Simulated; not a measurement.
# Ca2In4P4, PBE: a self-consistent calculation at fixed positions

Program: an electronic-structure code (development build), plane waves with its own PAW datasets. The cell is strained, with displaced atoms. It was generated, and needn't be a real material.

## Input

Lengths are in Å, energies in eV and positions fractional. Keys for the starting density, mixing and convergence are left out.

```yaml
crystal:
  lattice:
    - [2.031096, 3.499628, 0.016025]
    - [-2.039543, 3.504505, 0.040543]
    - [-0.106122, 0.141357, 17.426895]
  atoms:
    - { symbol: Ca, position: [0.944861, 0.069101, 0.497557] }
    - { symbol: Ca, position: [0.055884, 0.999196, 0.006954] }
    - { symbol: In, position: [0.636923, 0.671049, 0.341741] }
    - { symbol: In, position: [0.385603, 0.365389, 0.824144] }
    - { symbol: In, position: [0.642391, 0.69318, 0.164898] }
    - { symbol: In, position: [0.33531, 0.342658, 0.672438] }
    - { symbol: P, position: [0.354821, 0.333005, 0.383454] }
    - { symbol: P, position: [0.599431, 0.688575, 0.901046] }
    - { symbol: P, position: [0.275951, 0.362048, 0.096788] }
    - { symbol: P, position: [0.712172, 0.615681, 0.601846] }
kpoints:
  mp_grid: { grid: [5, 5, 1], shift: [0.0, 0.0, 0.5] }
magnetization:
  spin_polarized: false
scf:
  occupations: { method: fermi_dirac }
  lower_state_search: "off"
hamiltonian:
  pseudopotentials: { kind: paw }
  xc: pbe
basis:
  ecutwfc: 420
```

## Result

- Free energy: -29051.7964 eV per cell, -2905.1796 eV per atom (its zero depends on the PAW datasets)
- Energy extrapolated to zero smearing: -29051.7902 eV per cell
- Valence electrons: 92
- k-points at the start of the run: 13
- Spin: not polarised

Electrons near each atom are the smooth valence density's integral over a sphere (radii in Å: Ca 1.40, In 1.40, P 1.39). The spheres may overlap, only waves up to 11 Å⁻¹ are summed, and the values aren't ionic charges.

| Atom | Electrons |
|---|---|
| Ca 1 | 8.47 |
| Ca 2 | 8.58 |
| In 3 | 11.68 |
| In 4 | 11.55 |
| In 5 | 11.47 |
| In 6 | 11.53 |
| P 7 | 4.77 |
| P 8 | 4.58 |
| P 9 | 4.63 |
| P 10 | 4.57 |

Long-wave Fourier components of the smooth valence density, as the integral over the cell of the density times exp(-iG·r), in electrons:

| h k l | d, Å | Re | Im |
|---|---|---|---|
| 0 0 1 | 17.424 | -0.24 | 0.13 |
| 0 0 2 | 8.712 | -1.65 | -0.18 |
| 0 0 3 | 5.808 | 1.38 | -6.00 |
| 0 0 4 | 4.356 | -14.3 | -1.31 |
| 0 1 0 | 3.523 | -11.2 | -0.78 |
| 1 0 0 | 3.516 | -14.4 | -0.46 |
| 1 1 0 | 3.502 | -3.27 | -2.26 |
| 0 0 5 | 3.485 | 1.85 | 2.41 |
| 0 1 1 | 3.465 | 21.5 | 0.29 |
| 1 0 -1 | 3.448 | -18.3 | -3.98 |
| 1 0 1 | 3.445 | 16.7 | -5.81 |
| 1 1 1 | 3.444 | -21.3 | 2.01 |
| 0 1 -1 | 3.440 | -18.9 | 7.17 |
| 1 1 -1 | 3.422 | 22.6 | -4.31 |

This state isn't known to be the ground state.
